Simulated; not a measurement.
# In4Ag2, r2SCAN: a self-consistent calculation at fixed positions

Program: an electronic-structure code (development build), plane waves with its own PAW datasets. The cell matches entry 1509415 of the Crystallography Open Database, at 1.042 times its volume per atom.

## Input

Lengths are in Å, energies in eV and positions fractional. Keys for the starting density, mixing and convergence are left out.

```yaml
crystal:
  lattice:
    - [-3.488336, 3.488336, 2.84907]
    - [3.488336, -3.488336, 2.84907]
    - [3.488336, 3.488336, -2.84907]
  atoms:
    - { symbol: In, position: [0.6563, 0.1563, 0.8126] }
    - { symbol: In, position: [0.1563, 0.3437, 0.5] }
    - { symbol: In, position: [0.3437, 0.8437, 0.1874] }
    - { symbol: In, position: [0.8437, 0.6563, 0.5] }
    - { symbol: Ag, position: [0.25, 0.25, 0.0] }
    - { symbol: Ag, position: [0.75, 0.75, 0.0] }
kpoints:
  mp_grid: { grid: [4, 4, 4], shift: [0.5, 0.5, 0.5] }
magnetization:
  spin_polarized: false
scf:
  occupations: { method: fermi_dirac }
  lower_state_search: "off"
hamiltonian:
  pseudopotentials: { kind: paw }
  xc: r2scan
basis:
  ecutwfc: 500
```

## Result

- Free energy: -37655.5267 eV per cell, -6275.9211 eV per atom (its zero depends on the PAW datasets)
- Energy extrapolated to zero smearing: -37655.4858 eV per cell
- Valence electrons: 90
- k-points at the start of the run: 11
- Spin: not polarised

Electrons near each atom are the smooth valence density's integral over a sphere (radii in Å: In 1.40, Ag 1.40). The spheres may overlap, only waves up to 11 Å⁻¹ are summed, and the values aren't ionic charges.

| Atom | Electrons |
|---|---|
| In 1 | 11.37 |
| In 2 | 11.37 |
| In 3 | 11.37 |
| In 4 | 11.37 |
| Ag 5 | 18.11 |
| Ag 6 | 18.11 |

Long-wave Fourier components of the smooth valence density, as its integral over the cell times exp(-iG·r), in electrons:

| h k l | d, Å | Re | Im |
|---|---|---|---|
| 1 -1 0 | 4.933 | 19.5 | 0.00 |
| 0 0 1 | 4.933 | 19.5 | 0.00 |
| 1 -1 1 | 3.488 | 14.9 | 0.00 |
| 1 -1 -1 | 3.488 | 14.9 | 0.00 |
| 1 1 -1 | 2.849 | 4.49 | 0.00 |
| 1 0 -2 | 2.737 | 21.3 | 0.00 |
| 1 -2 0 | 2.737 | -21.3 | 0.00 |
| 2 -1 -1 | 2.737 | -21.3 | 0.00 |
| 0 1 1 | 2.737 | 21.3 | 0.00 |
| 0 1 -2 | 2.737 | -21.3 | 0.00 |
| 1 0 1 | 2.737 | -21.3 | 0.00 |
| 1 -2 1 | 2.737 | 21.3 | 0.00 |
| 2 -1 0 | 2.737 | 21.3 | 0.00 |
| 0 2 -1 | 2.467 | -29.0 | 0.00 |

This state isn't known to be the ground state.
